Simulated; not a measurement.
# SbO6EuBa2, PBE: a self-consistent calculation at fixed positions

Program: an electronic-structure code (development build), plane waves with its own PAW datasets. The cell matches entry 1535913 of the Crystallography Open Database, at 1.042 times its volume per atom.

## Input

Lengths are in Å, energies in eV and positions fractional. Keys for the starting density, mixing and convergence are left out.

```yaml
crystal:
  lattice:
    - [0.0, 4.303221, 4.303221]
    - [4.303221, 0.0, 4.303221]
    - [4.303221, 4.303221, 0.0]
  atoms:
    - { symbol: Sb, position: [0.0, 0.0, 0.0] }
    - { symbol: O, position: [0.765, 0.235, 0.235] }
    - { symbol: O, position: [0.235, 0.765, 0.235] }
    - { symbol: O, position: [0.235, 0.765, 0.765] }
    - { symbol: O, position: [0.765, 0.235, 0.765] }
    - { symbol: O, position: [0.235, 0.235, 0.765] }
    - { symbol: O, position: [0.765, 0.765, 0.235] }
    - { symbol: Eu, position: [0.5, 0.5, 0.5] }
    - { symbol: Ba, position: [0.25, 0.25, 0.25] }
    - { symbol: Ba, position: [0.75, 0.75, 0.75] }
kpoints:
  mp_grid: { grid: [4, 4, 4], shift: [0.0, 0.0, 0.0] }
magnetization:
  spin_polarized: false
scf:
  occupations: { method: fermi_dirac }
  lower_state_search: "off"
hamiltonian:
  pseudopotentials: { kind: paw }
  xc: pbe
basis:
  ecutwfc: 420
```

## Result

- Free energy: -30558.7183 eV per cell, -3055.8718 eV per atom (its zero depends on the PAW datasets)
- Energy extrapolated to zero smearing: -30558.2731 eV per cell
- Valence electrons: 88
- k-points at the start of the run: 8
- Spin: not polarised

Electrons near each atom are the smooth valence density's integral over a sphere (radii in Å: Sb 1.40, O 0.95, Eu 1.40, Ba 1.40). The spheres may overlap, only waves up to 11 Å⁻¹ are summed, and the values aren't ionic charges.

| Atom | Electrons |
|---|---|
| Sb 1 | 13.76 |
| O 2 | 5.68 |
| O 3 | 5.68 |
| O 4 | 5.68 |
| O 5 | 5.68 |
| O 6 | 5.68 |
| O 7 | 5.68 |
| Eu 8 | 14.93 |
| Ba 9 | 7.34 |
| Ba 10 | 7.34 |

Long-wave Fourier components of the smooth valence density, as its integral over the cell times exp(-iG·r), in electrons:

| h k l | d, Å | Re | Im |
|---|---|---|---|
| 0 0 1 | 4.969 | 1.59 | 0.00 |
| 0 1 0 | 4.969 | 1.59 | 0.00 |
| 1 0 0 | 4.969 | 1.59 | 0.00 |
| 1 1 1 | 4.969 | 1.59 | 0.00 |
| 0 1 1 | 4.303 | 22.9 | 0.00 |
| 1 0 1 | 4.303 | 22.9 | 0.00 |
| 1 1 0 | 4.303 | 22.9 | 0.00 |
| 0 1 -1 | 3.043 | 16.7 | 0.00 |
| 1 0 -1 | 3.043 | 16.7 | 0.00 |
| 1 1 2 | 3.043 | 16.7 | 0.00 |
| 1 2 1 | 3.043 | 16.7 | 0.00 |
| 1 -1 0 | 3.043 | 16.7 | 0.00 |
| 2 1 1 | 3.043 | 16.7 | 0.00 |
| 0 1 2 | 2.595 | -1.35 | 0.00 |

This state isn't known to be the ground state.
